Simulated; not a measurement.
# NpSb, r2SCANh: a self-consistent calculation at fixed positions

Program: an electronic-structure code (development build), plane waves with its own PAW datasets. The cell matches entry 1538581 of the Crystallography Open Database, at 1.023 times its volume per atom.

## Input

Lengths are in Å, energies in eV and positions fractional. Keys for the starting density, mixing and convergence are left out.

```yaml
crystal:
  lattice:
    - [0.0, 3.151117, 3.151117]
    - [3.151117, 0.0, 3.151117]
    - [3.151117, 3.151117, 0.0]
  atoms:
    - { symbol: Np, position: [0.0, 0.0, 0.0], spin: 3.0 }
    - { symbol: Sb, position: [0.5, 0.5, 0.5], spin: 0.0 }
kpoints:
  mp_grid: { grid: [3, 3, 3], shift: [0, 0, 0] }
magnetization:
  spin_polarized: true
scf:
  occupations: { method: fermi_dirac }
hamiltonian:
  pseudopotentials: { kind: paw }
  xc: r2scanh
basis:
  ecutwfc: 500
```

## Result

The hybrid ran on the mesh above. Its free energy and density were then corrected to a 5×5×5 mesh, by adding the change that an r2SCAN run showed between the two meshes.

- Free energy: -21071.1555 eV per cell, -10535.5778 eV per atom (its zero depends on the PAW datasets)
- Valence electrons: 30
- Spin: collinear
- Total spin moment of the cell: about 4.0 μB

Electrons near each atom are the smooth valence density's integral over a sphere (radii in Å: Np 1.40, Sb 1.40). The spheres may overlap, only waves up to 11 Å⁻¹ are summed, and the values aren't ionic charges. The spin moments are the program's own, from other spheres that don't overlap.

| Atom | Electrons | Spin moment, μB |
|---|---|---|
| Np 1 | 12.01 | 3.81 |
| Sb 2 | 13.38 | -0.17 |

Long-wave Fourier components of the smooth valence density, as the integral over the cell of the density times exp(-iG·r), in electrons:

| h k l | d, Å | Re | Im |
|---|---|---|---|
| 0 1 0 | 3.639 | -2.12 | 0.00 |
| 1 0 0 | 3.639 | -2.12 | 0.00 |
| 1 1 1 | 3.639 | -2.12 | 0.00 |
| 0 0 1 | 3.639 | -2.12 | 0.00 |
| 0 1 1 | 3.151 | 16.3 | 0.00 |
| 1 0 1 | 3.151 | 16.3 | 0.00 |
| 1 1 0 | 3.151 | 16.3 | 0.00 |
| 0 1 -1 | 2.228 | 10.5 | 0.00 |
| 1 0 -1 | 2.228 | 10.5 | 0.00 |
| 1 2 1 | 2.228 | 10.5 | 0.00 |
| 1 -1 0 | 2.228 | 10.5 | 0.00 |
| 2 1 1 | 2.228 | 10.5 | 0.00 |
| 1 1 2 | 2.228 | 10.5 | 0.00 |
| 0 1 2 | 1.900 | -2.79 | 0.00 |

This state isn't known to be the ground state. The atoms' spin moments are those before the correction to the finer mesh. An open f shell has many self-consistent states, and a run often ends in a higher one.
